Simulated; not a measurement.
# Si2Rh4Ce2, PBE: a self-consistent calculation at fixed positions

Program: an electronic-structure code (development build), plane waves with its own PAW datasets. The cell is strained, with displaced atoms. It was generated, and needn't be a real material.

## Input

Lengths are in Å, energies in eV and positions fractional. Keys for the starting density, mixing and convergence are left out.

```yaml
crystal:
  lattice:
    - [4.043282, -0.130385, 0.087944]
    - [2.307653, -8.876631, -0.218133]
    - [-0.088514, -0.120261, -4.032424]
  atoms:
    - { symbol: Si, position: [0.33448, 0.370863, 0.739368] }
    - { symbol: Si, position: [0.729746, 0.650016, 0.231447] }
    - { symbol: Rh, position: [0.786988, 0.512814, 0.760376] }
    - { symbol: Rh, position: [0.289404, 0.480014, 0.22967] }
    - { symbol: Ce, position: [0.138917, 0.808464, 0.755383] }
    - { symbol: Ce, position: [0.839532, 0.186551, 0.222254] }
    - { symbol: Rh, position: [0.467211, 0.087148, 0.764095] }
    - { symbol: Rh, position: [0.523455, 0.901034, 0.267732] }
kpoints:
  mp_grid: { grid: [5, 2, 5], shift: [0.5, 0.0, 0.5] }
magnetization:
  spin_polarized: false
scf:
  occupations: { method: fermi_dirac }
  lower_state_search: "off"
hamiltonian:
  pseudopotentials: { kind: paw }
  xc: pbe
basis:
  ecutwfc: 420
```

## Result

- Free energy: -40040.8911 eV per cell, -5005.1114 eV per atom (its zero depends on the PAW datasets)
- Energy extrapolated to zero smearing: -40040.7018 eV per cell
- Valence electrons: 100
- k-points at the start of the run: 26
- Spin: not polarised

Electrons near each atom are the smooth valence density's integral over a sphere (radii in Å: Si 1.40, Rh 1.40, Ce 1.40). The spheres may overlap, only waves up to 11 Å⁻¹ are summed, and the values aren't ionic charges.

| Atom | Electrons |
|---|---|
| Si 1 | 4.27 |
| Si 2 | 4.07 |
| Rh 3 | 16.64 |
| Rh 4 | 16.69 |
| Ce 5 | 9.40 |
| Ce 6 | 9.42 |
| Rh 7 | 16.44 |
| Rh 8 | 16.58 |

Long-wave Fourier components of the smooth valence density, as its integral over the cell times exp(-iG·r), in electrons:

| h k l | d, Å | Re | Im |
|---|---|---|---|
| 0 1 0 | 8.785 | -1.69 | 0.69 |
| 0 2 0 | 4.393 | 25.5 | 1.79 |
| 0 0 1 | 4.024 | 3.75 | 0.23 |
| 1 1 0 | 3.990 | -15.2 | 0.61 |
| 1 0 0 | 3.876 | -19.0 | 0.10 |
| 0 1 1 | 3.747 | 0.27 | -2.01 |
| 0 1 -1 | 3.576 | -4.58 | -2.12 |
| 1 2 0 | 3.430 | -3.80 | -3.09 |
| 1 -1 0 | 3.223 | -17.0 | -1.13 |
| 0 2 1 | 3.063 | 17.1 | -0.66 |
| 0 3 0 | 2.928 | -30.1 | -2.56 |
| 0 2 -1 | 2.880 | -14.2 | -4.02 |
| 1 1 -1 | 2.880 | -7.31 | 6.00 |
| 1 0 -1 | 2.877 | 8.44 | -5.40 |

This state isn't known to be the ground state.
